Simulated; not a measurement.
# B4Au2, a composed functional: a self-consistent calculation at fixed positions

Program: an electronic-structure code (development build), plane waves with its own PAW datasets. The cell is strained, with displaced atoms. It was generated, and needn't be a real material.

## Input

Lengths are in Å, energies in eV and positions fractional. Keys for the starting density, mixing and convergence are left out.

```yaml
crystal:
  lattice:
    - [4.531285, 2.626707, -0.101161]
    - [-1.569452, 2.728939, -0.102901]
    - [0.000975, -0.132636, 3.597659]
  atoms:
    - { symbol: B, position: [0.150036, 0.508676, 0.498868] }
    - { symbol: B, position: [0.667956, 0.003809, 0.494794] }
    - { symbol: B, position: [0.326418, 0.008353, 0.502261] }
    - { symbol: B, position: [0.840717, 0.500932, 0.507151] }
    - { symbol: Au, position: [0.992592, 0.998238, 0.006764] }
    - { symbol: Au, position: [0.494519, 0.493494, 0.00891] }
kpoints:
  mp_grid: { grid: [2, 4, 3], shift: [0, 0, 0] }
magnetization:
  spin_polarized: false
scf:
  occupations: { method: cold, width: 0.0259 }
hamiltonian:
  pseudopotentials: { kind: paw }
  xc:
    exchange: pbe
    correlation: pbe
    exx: { coeff: 0.477, omega: 0.121 }
basis:
  ecutwfc: 420
```

## Result

The hybrid ran on the mesh above. Its free energy and density were then corrected to a 4×6×5 mesh, by adding the change that a PBE run showed between the two meshes.

- Free energy: -26929.3214 eV per cell, -4488.2202 eV per atom (its zero depends on the PAW datasets)
- Valence electrons: 50
- k-points at the start of the run: 14
- Spin: not polarised

Electrons near each atom are the smooth valence density's integral over a sphere (radii in Å: B 1.15, Au 1.40). The spheres may overlap, only waves up to 11 Å⁻¹ are summed, and the values aren't ionic charges.

| Atom | Electrons |
|---|---|
| B 1 | 3.26 |
| B 2 | 3.11 |
| B 3 | 3.08 |
| B 4 | 3.29 |
| Au 5 | 18.08 |
| Au 6 | 18.03 |

Long-wave Fourier components of the smooth valence density, as its integral over the cell times exp(-iG·r), in electrons:

| h k l | d, Å | Re | Im |
|---|---|---|---|
| 1 0 0 | 5.235 | 0.41 | 0.24 |
| 0 0 1 | 3.590 | 19.7 | -1.28 |
| 0 1 0 | 3.143 | -0.06 | -0.39 |
| 1 0 -1 | 3.014 | -0.29 | -0.10 |
| 1 0 1 | 2.910 | -0.28 | 0.29 |
| 1 1 0 | 2.697 | 18.8 | 1.44 |
| 1 -1 0 | 2.693 | 18.8 | 0.17 |
| 2 0 0 | 2.617 | 18.7 | 1.59 |
| 0 1 -1 | 2.444 | 0.06 | -0.35 |
| 0 1 1 | 2.293 | 0.06 | -0.17 |
| 1 1 -1 | 2.238 | 18.3 | 1.96 |
| 1 -1 1 | 2.192 | 18.0 | -0.50 |
| 2 0 -1 | 2.154 | 17.0 | 2.14 |
| 1 -1 -1 | 2.118 | 16.9 | 1.07 |

This state isn't known to be the ground state.
